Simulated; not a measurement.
# Sc2Br3, r2SCAN: a self-consistent calculation at fixed positions

Program: an electronic-structure code (development build), plane waves with its own PAW datasets. The cell is a known structure type with other elements put in, then strained and with its atoms displaced. It was generated, and needn't be a real material.

## Input

Lengths are in Å, energies in eV and positions fractional. Keys for the starting density, mixing and convergence are left out.

```yaml
crystal:
  lattice:
    - [4.593278, -0.083214, -0.078384]
    - [-2.368704, 3.893473, -0.008242]
    - [-0.122679, -0.085724, 7.158457]
  atoms:
    - { symbol: Sc, position: [0.33668, 0.670948, 0.232624] }
    - { symbol: Sc, position: [0.667788, 0.313655, 0.749585] }
    - { symbol: Br, position: [0.240604, 0.238426, 0.007437] }
    - { symbol: Br, position: [0.730431, 0.983161, 0.996299] }
    - { symbol: Br, position: [0.986596, 0.764944, 0.013875] }
kpoints:
  mp_grid: { grid: [5, 5, 3], shift: [0.5, 0.5, 0.0] }
magnetization:
  spin_polarized: false
scf:
  occupations: { method: fermi_dirac, width: 0.0179 }
  lower_state_search: "off"
hamiltonian:
  pseudopotentials: { kind: paw }
  xc: r2scan
basis:
  ecutwfc: 500
```

## Result

- Free energy: -12637.3500 eV per cell, -2527.4700 eV per atom (its zero depends on the PAW datasets)
- Energy extrapolated to zero smearing: -12637.3459 eV per cell
- Valence electrons: 43
- k-points at the start of the run: 38
- Spin: not polarised

Electrons near each atom are the smooth valence density's integral over a sphere (radii in Å: Sc 1.40, Br 1.40). The spheres may overlap, only waves up to 11 Å⁻¹ are summed, and the values aren't ionic charges.

| Atom | Electrons |
|---|---|
| Sc 1 | 9.91 |
| Sc 2 | 9.61 |
| Br 3 | 7.86 |
| Br 4 | 7.77 |
| Br 5 | 8.00 |

Long-wave Fourier components of the smooth valence density, as its integral over the cell times exp(-iG·r), in electrons:

| h k l | d, Å | Re | Im |
|---|---|---|---|
| 0 0 1 | 7.154 | 18.7 | -0.60 |
| 1 -1 0 | 4.008 | -3.89 | 0.62 |
| 1 0 0 | 3.878 | -3.95 | 0.37 |
| 0 1 0 | 3.849 | -1.94 | 0.15 |
| 0 0 2 | 3.577 | -3.12 | -2.45 |
| 1 -1 -1 | 3.523 | -7.84 | 1.70 |
| 1 0 -1 | 3.471 | 15.0 | -0.23 |
| 1 -1 1 | 3.471 | 14.7 | -0.20 |
| 0 1 -1 | 3.426 | -9.14 | 0.36 |
| 0 1 1 | 3.354 | 15.8 | 1.66 |
| 1 0 1 | 3.351 | -9.53 | -0.54 |
| 1 -1 -2 | 2.692 | 8.04 | -0.61 |
| 1 0 -2 | 2.686 | 9.40 | -0.27 |
| 0 1 -2 | 2.654 | 5.80 | -0.16 |

This state isn't known to be the ground state.
